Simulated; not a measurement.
# TmRu2Ge2, PBE: a self-consistent calculation at fixed positions

Program: an electronic-structure code (development build), plane waves with its own PAW datasets. The cell is strained, with displaced atoms. It was generated, and needn't be a real material.

## Input

Lengths are in Å, energies in eV and positions fractional. Keys for the starting density, mixing and convergence are left out.

```yaml
crystal:
  lattice:
    - [-0.037085, 4.196535, -0.008103]
    - [4.177361, -0.037085, -0.011949]
    - [2.084068, 2.089171, -4.964157]
  atoms:
    - { symbol: Tm, position: [0.969738, 0.021567, 0.000813], spin: 2.0 }
    - { symbol: Ru, position: [0.752822, 0.251667, 0.498898], spin: 2.0 }
    - { symbol: Ru, position: [0.244936, 0.768848, 0.47638], spin: 2.0 }
    - { symbol: Ge, position: [0.377775, 0.41399, 0.22457] }
    - { symbol: Ge, position: [0.585708, 0.602508, 0.746912] }
kpoints:
  mp_grid: { grid: [5, 5, 4], shift: [0.0, 0.5, 0.0] }
magnetization:
  spin_polarized: true
scf:
  occupations: { method: fermi_dirac }
hamiltonian:
  pseudopotentials: { kind: paw }
  xc: pbe
basis:
  ecutwfc: 420
```

## Result

- Free energy: -33261.4123 eV per cell, -6652.2825 eV per atom (its zero depends on the PAW datasets)
- Energy extrapolated to zero smearing: -33261.2602 eV per cell
- Valence electrons: 83
- k-points at the start of the run: 51
- Spin: collinear
- Total spin moment of the cell: about 1.5 μB

Electrons near each atom are the smooth valence density's integral over a sphere (radii in Å: Tm 1.40, Ru 1.40, Ge 1.40). The spheres may overlap, only waves up to 11 Å⁻¹ are summed, and the values aren't ionic charges. The spin moments are the program's own, from other spheres that don't overlap.

| Atom | Electrons | Spin moment, μB |
|---|---|---|
| Tm 1 | 20.82 | 1.43 |
| Ru 2 | 15.36 | 0.02 |
| Ru 3 | 15.38 | 0.02 |
| Ge 4 | 13.53 | 0.00 |
| Ge 5 | 13.52 | 0.00 |

Long-wave Fourier components of the smooth valence density, as its integral over the cell times exp(-iG·r), in electrons:

| h k l | d, Å | Re | Im |
|---|---|---|---|
| 0 0 1 | 4.954 | -5.14 | -2.00 |
| 1 0 1 | 3.869 | 1.07 | 0.15 |
| 1 0 0 | 3.858 | 0.76 | 1.39 |
| 0 1 1 | 3.857 | 4.60 | -3.01 |
| 0 1 0 | 3.841 | 0.75 | -1.55 |
| 1 -1 0 | 2.987 | 14.7 | 6.87 |
| 1 1 1 | 2.934 | 14.8 | 3.21 |
| 1 0 2 | 2.600 | 28.7 | 6.62 |
| 0 1 2 | 2.598 | 25.8 | -0.55 |
| 1 0 -1 | 2.590 | 24.5 | 2.97 |
| 0 1 -1 | 2.583 | 20.8 | -2.81 |
| 1 -1 -1 | 2.559 | 30.0 | 4.51 |
| 1 -1 1 | 2.556 | 31.7 | 7.46 |
| 1 1 2 | 2.532 | 27.0 | 1.42 |

This state isn't known to be the ground state. An open f shell has many self-consistent states, and a run often ends in a higher one.
